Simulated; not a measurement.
# Ba2Zn2F8, a composed functional: a self-consistent calculation at fixed positions

Program: an electronic-structure code (development build), plane waves with its own PAW datasets. The cell is a known structure type with other elements put in, at an estimated volume, with no exact symmetry. It was generated, and needn't be a real material.

## Input

Lengths are in Å, energies in eV and positions fractional. Keys for the starting density, mixing and convergence are left out.

```yaml
crystal:
  lattice:
    - [4.24108695, 0.00540557, 0.06324309]
    - [2.11117419, -7.3697789, -0.15588371]
    - [-0.08808474, -0.15067468, -6.0046343]
  atoms:
    - { symbol: Ba, position: [0.840646, 0.314079, 0.548666] }
    - { symbol: Ba, position: [0.167378, 0.73096, 0.058593] }
    - { symbol: Zn, position: [0.38842, 0.198273, 0.022196] }
    - { symbol: Zn, position: [0.570144, 0.817518, 0.479642] }
    - { symbol: F, position: [0.296183, 0.374317, 0.792057] }
    - { symbol: F, position: [0.70222, 0.591447, 0.301048] }
    - { symbol: F, position: [0.350442, 0.323896, 0.266882] }
    - { symbol: F, position: [0.687734, 0.66577, 0.754501] }
    - { symbol: F, position: [0.431162, 0.056289, 0.660393] }
    - { symbol: F, position: [0.506082, 0.925303, 0.200524] }
    - { symbol: F, position: [0.889782, 0.168994, 0.961717] }
    - { symbol: F, position: [0.114171, 0.828878, 0.53045] }
kpoints:
  mp_grid: { grid: [5, 3, 3], shift: [0.0, 0.0, 0.0] }
magnetization:
  spin_polarized: false
scf:
  occupations: { method: tetrahedron }
  lower_state_search: "off"
hamiltonian:
  pseudopotentials: { kind: paw }
  xc: { exchange: rpw86, correlation: lda }
basis:
  ecutwfc: 420
```

## Result

- Free energy: -25514.1369 eV per cell, -2126.1781 eV per atom (its zero depends on the PAW datasets)
- Valence electrons: 100
- k-points at the start of the run: 23
- Spin: not polarised

Electrons near each atom are the smooth valence density's integral over a sphere (radii in Å: Ba 1.40, Zn 1.40, F 0.96). The spheres may overlap, only waves up to 11 Å⁻¹ are summed, and the values aren't ionic charges.

| Atom | Electrons |
|---|---|
| Ba 1 | 7.38 |
| Ba 2 | 7.31 |
| Zn 3 | 11.86 |
| Zn 4 | 11.94 |
| F 5 | 6.77 |
| F 6 | 6.76 |
| F 7 | 6.78 |
| F 8 | 6.73 |
| F 9 | 6.70 |
| F 10 | 6.79 |
| F 11 | 6.71 |
| F 12 | 6.72 |

Long-wave Fourier components of the smooth valence density, as its integral over the cell times exp(-iG·r), in electrons:

| h k l | d, Å | Re | Im |
|---|---|---|---|
| 0 1 0 | 7.365 | 5.97 | -0.43 |
| 0 0 1 | 5.997 | -2.79 | -0.74 |
| 0 1 1 | 4.770 | 5.05 | -17.9 |
| 0 1 -1 | 4.540 | -5.05 | -18.0 |
| 1 0 0 | 4.076 | -22.5 | -3.93 |
| 1 1 0 | 4.073 | -19.7 | -5.63 |
| 0 2 0 | 3.683 | -23.7 | 4.54 |
| 1 0 -1 | 3.439 | 2.53 | -16.3 |
| 1 1 -1 | 3.392 | 1.90 | 12.0 |
| 1 1 1 | 3.347 | 0.92 | 15.4 |
| 1 0 1 | 3.307 | 2.65 | -3.62 |
| 1 -1 0 | 3.211 | 5.33 | -4.26 |
| 0 2 1 | 3.211 | 2.18 | -18.9 |
| 1 2 0 | 3.207 | 11.6 | 0.84 |

This state isn't known to be the ground state.
